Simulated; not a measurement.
# Sb4Ag2Ce2, PBE: a self-consistent calculation at fixed positions

Program: an electronic-structure code (development build), plane waves with its own PAW datasets. The cell is strained, with displaced atoms. It was generated, and needn't be a real material.

## Input

Lengths are in Å, energies in eV and positions fractional. Keys for the starting density, mixing and convergence are left out.

```yaml
crystal:
  lattice:
    - [4.348351, -0.002254, -0.019016]
    - [-0.002254, 4.323162, 0.008313]
    - [-0.04672, 0.020424, 10.723651]
  atoms:
    - { symbol: Sb, position: [0.750083, 0.239496, 0.014827] }
    - { symbol: Sb, position: [0.28707, 0.830166, 0.995659] }
    - { symbol: Ag, position: [0.711969, 0.262302, 0.506556] }
    - { symbol: Ag, position: [0.244789, 0.763797, 0.505333] }
    - { symbol: Sb, position: [0.25888, 0.262986, 0.679189] }
    - { symbol: Sb, position: [0.785079, 0.759762, 0.315583] }
    - { symbol: Ce, position: [0.266971, 0.250846, 0.22196] }
    - { symbol: Ce, position: [0.752553, 0.72581, 0.75454] }
kpoints:
  mp_grid: { grid: [4, 4, 2], shift: [0.5, 0.0, 0.0] }
magnetization:
  spin_polarized: false
scf:
  occupations: { method: fermi_dirac }
  lower_state_search: "off"
hamiltonian:
  pseudopotentials: { kind: paw }
  xc: pbe
basis:
  ecutwfc: 420
```

## Result

- Free energy: -54274.7913 eV per cell, -6784.3489 eV per atom (its zero depends on the PAW datasets)
- Energy extrapolated to zero smearing: -54274.5647 eV per cell
- Valence electrons: 122
- k-points at the start of the run: 16
- Spin: not polarised

Electrons near each atom are the smooth valence density's integral over a sphere (radii in Å: Sb 1.40, Ag 1.40, Ce 1.40). The spheres may overlap, only waves up to 11 Å⁻¹ are summed, and the values aren't ionic charges.

| Atom | Electrons |
|---|---|
| Sb 1 | 13.23 |
| Sb 2 | 13.22 |
| Ag 3 | 18.08 |
| Ag 4 | 18.07 |
| Sb 5 | 13.28 |
| Sb 6 | 13.19 |
| Ce 7 | 9.39 |
| Ce 8 | 9.33 |

Long-wave Fourier components of the smooth valence density, as its integral over the cell times exp(-iG·r), in electrons:

| h k l | d, Å | Re | Im |
|---|---|---|---|
| 0 0 1 | 10.723 | -17.8 | 0.39 |
| 0 0 2 | 5.362 | 24.6 | -7.12 |
| 1 0 0 | 4.348 | -4.59 | -0.36 |
| 0 1 0 | 4.323 | 4.97 | -1.48 |
| 1 0 -1 | 4.042 | -7.72 | 2.21 |
| 1 0 1 | 4.017 | 7.17 | -2.05 |
| 0 1 1 | 4.015 | 11.3 | -4.36 |
| 0 1 -1 | 4.004 | 0.53 | 0.38 |
| 0 0 3 | 3.574 | 7.65 | 1.36 |
| 1 0 -2 | 3.392 | 8.67 | -3.31 |
| 0 1 2 | 3.372 | -13.0 | -0.64 |
| 1 0 2 | 3.363 | -19.9 | 1.32 |
| 0 1 -2 | 3.359 | 25.7 | -2.92 |
| 1 -1 0 | 3.067 | -15.5 | -9.84 |

This state isn't known to be the ground state.
